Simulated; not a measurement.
# Cd2Pd2, r2SCAN +U with spin-orbit coupling: a self-consistent calculation at fixed positions

Program: an electronic-structure code (development build), plane waves with its own PAW datasets. The cell is strained, with displaced atoms. It was generated, and needn't be a real material.

## Input

Lengths are in Å, energies in eV and positions fractional. Keys for the starting density, mixing and convergence are left out.

```yaml
crystal:
  lattice:
    - [3.079234, 0.023449, -3.607585]
    - [-0.02592, 2.963433, -0.041164]
    - [3.049487, -0.075288, 3.582782]
  atoms:
    - { symbol: Cd, position: [0.98486, 0.990324, 0.020863] }
    - { symbol: Cd, position: [0.497184, 0.908369, 0.489213] }
    - { symbol: Pd, position: [0.994416, 0.436197, 0.478583] }
    - { symbol: Pd, position: [0.537914, 0.549113, 0.004783] }
kpoints:
  mp_grid: { grid: [4, 6, 4], shift: [0.5, 0.0, 0.5] }
magnetization:
  noncollinear: true
  spin_orbit: true
scf:
  occupations: { method: fermi_dirac }
hamiltonian:
  pseudopotentials: { kind: paw_fr }
  xc: r2scan
  hubbard:
    projectors: all-electron-ortho-atomic
    sites: [{ species: Pd, l: d, u: 8.1, j: 0.38 }]
basis:
  ecutwfc: 500
```

## Result

- Free energy: -30476.4448 eV per cell, -7619.1112 eV per atom (its zero depends on the PAW datasets)
- Energy extrapolated to zero smearing: -30476.4289 eV per cell
- Valence electrons: 76
- k-points at the start of the run: 48
- Spin: spinor wavefunctions, with every site's spin moment under 0.01 μB

Electrons near each atom are the smooth valence density's integral over a sphere (radii in Å: Cd 1.40, Pd 1.40). The spheres may overlap, only waves up to 11 Å⁻¹ are summed, and the values aren't ionic charges.

| Atom | Electrons |
|---|---|
| Cd 1 | 19.01 |
| Cd 2 | 18.94 |
| Pd 3 | 17.54 |
| Pd 4 | 17.58 |

Eigenvalues of the Hubbard occupation matrices (spin and orbital together):

- Pd 3 4d: 0.98 0.98 0.98 0.98 0.98 0.98 0.99 0.99 0.99 0.99
- Pd 4 4d: 0.98 0.98 0.98 0.98 0.98 0.98 0.99 0.99 0.99 0.99

Long-wave Fourier components of the smooth valence density, as its integral over the cell times exp(-iG·r), in electrons:

| h k l | d, Å | Re | Im |
|---|---|---|---|
| 1 0 0 | 4.683 | 0.34 | 5.36 |
| 0 0 1 | 4.644 | 0.02 | -5.76 |
| 1 0 -1 | 3.594 | 3.23 | 6.71 |
| 1 0 1 | 3.064 | 3.89 | 1.83 |
| 0 1 0 | 2.962 | 2.69 | 7.08 |
| 0 1 -1 | 2.533 | 1.31 | 1.93 |
| 1 1 0 | 2.509 | 1.33 | -14.2 |
| 1 -1 0 | 2.498 | 2.40 | 10.8 |
| 0 1 1 | 2.463 | 1.46 | 0.54 |
| 2 0 0 | 2.341 | 39.1 | -1.13 |
| 0 0 2 | 2.322 | 39.2 | 0.54 |
| 1 1 -1 | 2.318 | 36.5 | 6.73 |
| 1 -1 -1 | 2.255 | 35.5 | -7.81 |
| 2 0 -1 | 2.238 | -1.37 | 0.48 |

This state isn't known to be the ground state.
